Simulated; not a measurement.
# I6Y2, a composed functional: a self-consistent calculation at fixed positions

Program: an electronic-structure code (development build), plane waves with its own PAW datasets. The cell is a slab in vacuum. It was generated, and needn't be a real material.

## Input

Lengths are in Å, energies in eV and positions fractional. Keys for the starting density, mixing and convergence are left out.

```yaml
crystal:
  lattice:
    - [7.500236, 0.0, 0.0]
    - [0.192797, -8.077901, 0.0]
    - [0.0, 0.0, 21.67511561]
  atoms:
    - { symbol: I, position: [0.296393, 0.213682, 0.39229873] }
    - { symbol: I, position: [0.299233, 0.970909, 0.55933389] }
    - { symbol: I, position: [0.79506, 0.087626, 0.48013856] }
    - { symbol: I, position: [0.951637, 0.588163, 0.47761245] }
    - { symbol: I, position: [0.434378, 0.467939, 0.56656579] }
    - { symbol: I, position: [0.467856, 0.727289, 0.39215477] }
    - { symbol: "Y", position: [0.104697, 0.268459, 0.51951701] }
    - { symbol: "Y", position: [0.588795, 0.156556, 0.60784523] }
kpoints:
  mp_grid: { grid: [3, 3, 1], shift: [0.0, 0.0, 0.0] }
magnetization:
  spin_polarized: false
scf:
  occupations: { method: gaussian, width: 0.1702 }
  lower_state_search: "off"
hamiltonian:
  pseudopotentials: { kind: paw }
  xc: { exchange: r2scan, correlation: pbe }
efield:
  axis: 3
  dipole_correction: true
basis:
  ecutwfc: 500
```

## Result

- Free energy: -52889.5617 eV per cell, -6611.1952 eV per atom (its zero depends on the PAW datasets)
- Energy extrapolated to zero smearing: -52889.4760 eV per cell
- Valence electrons: 124
- k-points at the start of the run: 5
- Spin: not polarised

Electrons near each atom are the smooth valence density's integral over a sphere (radii in Å: I 1.40, Y 1.40). The spheres may overlap, only waves up to 11 Å⁻¹ are summed, and the values aren't ionic charges.

| Atom | Electrons |
|---|---|
| I 1 | 15.02 |
| I 2 | 15.16 |
| I 3 | 15.08 |
| I 4 | 15.08 |
| I 5 | 15.11 |
| I 6 | 14.96 |
| Y 7 | 8.73 |
| Y 8 | 8.69 |

Long-wave Fourier components of the smooth valence density, as its integral over the cell times exp(-iG·r), in electrons:

| h k l | d, Å | Re | Im |
|---|---|---|---|
| 0 0 1 | 21.675 | -110 | -4.82 |
| 0 0 2 | 10.838 | 73.2 | 5.24 |
| 0 1 0 | 8.078 | 5.26 | -17.0 |
| 0 1 1 | 7.569 | 2.40 | 16.9 |
| 0 1 -1 | 7.569 | -10.6 | 13.2 |
| 1 0 0 | 7.498 | -19.8 | -20.2 |
| 0 0 3 | 7.225 | -30.8 | 0.31 |
| 1 0 1 | 7.086 | 9.20 | 14.2 |
| 1 0 -1 | 7.086 | 15.6 | 17.3 |
| 0 1 2 | 6.477 | -8.79 | -12.8 |
| 0 1 -2 | 6.477 | 11.5 | -7.34 |
| 1 0 2 | 6.166 | 7.38 | 0.92 |
| 1 0 -2 | 6.166 | 4.91 | -9.23 |
| 1 1 0 | 5.562 | -8.86 | -3.15 |

This state isn't known to be the ground state.
